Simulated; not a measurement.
# In6CdGe, RPBE with spin-orbit coupling: a self-consistent calculation at fixed positions

Program: an electronic-structure code (development build), plane waves with its own PAW datasets. The cell is a known structure type with other elements put in, at an estimated volume. It was generated, and needn't be a real material.

## Input

Lengths are in Å, energies in eV and positions fractional. Keys for the starting density, mixing and convergence are left out.

```yaml
crystal:
  lattice:
    - [6.448327, 0.0, 0.0]
    - [-3.224164, 5.584419, 0.0]
    - [0.0, -3.722942, 5.791883]
  atoms:
    - { symbol: In, position: [0.421, 0.23, 0.249] }
    - { symbol: In, position: [0.019, 0.44, 0.249] }
    - { symbol: In, position: [0.809, 0.828, 0.249] }
    - { symbol: In, position: [0.579, 0.77, 0.751] }
    - { symbol: In, position: [0.981, 0.56, 0.751] }
    - { symbol: In, position: [0.191, 0.172, 0.751] }
    - { symbol: Cd, position: [0.5, 0.0, 0.5] }
    - { symbol: Ge, position: [0.0, 0.0, 0.0] }
kpoints:
  mp_grid: { grid: [4, 4, 3], shift: [0.0, 0.0, 0.5] }
magnetization:
  noncollinear: true
  spin_orbit: true
scf:
  occupations: { method: fermi_dirac }
hamiltonian:
  pseudopotentials: { kind: paw_fr }
  xc: rpbe
basis:
  ecutwfc: 420
```

## Result

- Free energy: -46211.9558 eV per cell, -5776.4945 eV per atom (its zero depends on the PAW datasets)
- Energy extrapolated to zero smearing: -46211.8979 eV per cell
- Valence electrons: 112
- k-points at the start of the run: 26
- Spin: spinor wavefunctions, with every site's spin moment under 0.01 μB

Electrons near each atom are the smooth valence density's integral over a sphere (radii in Å: In 1.40, Cd 1.40, Ge 1.40). The spheres may overlap, only waves up to 11 Å⁻¹ are summed, and the values aren't ionic charges.

| Atom | Electrons |
|---|---|
| In 1 | 11.47 |
| In 2 | 11.47 |
| In 3 | 11.47 |
| In 4 | 11.47 |
| In 5 | 11.47 |
| In 6 | 11.47 |
| Cd 7 | 18.76 |
| Ge 8 | 13.62 |

Long-wave Fourier components of the smooth valence density, as its integral over the cell times exp(-iG·r), in electrons:

| h k l | d, Å | Re | Im |
|---|---|---|---|
| 0 0 1 | 5.792 | -4.91 | 0.00 |
| 1 0 0 | 5.317 | 4.95 | 0.00 |
| 1 -1 0 | 5.317 | 4.94 | 0.00 |
| 0 1 -1 | 5.317 | 4.95 | 0.00 |
| 1 0 -1 | 4.698 | 21.7 | 0.00 |
| 0 1 0 | 4.698 | 21.8 | 0.00 |
| 1 -1 1 | 4.698 | 21.8 | 0.00 |
| 1 0 1 | 3.429 | 30.7 | 0.00 |
| 0 1 -2 | 3.429 | 30.8 | 0.00 |
| 1 -1 -1 | 3.429 | 30.7 | 0.00 |
| 2 -1 0 | 3.224 | 2.94 | 0.00 |
| 1 1 -1 | 3.224 | 2.92 | 0.00 |
| 1 -2 1 | 3.224 | 2.92 | 0.00 |
| 0 1 1 | 2.950 | -10.7 | 0.00 |

This state isn't known to be the ground state.
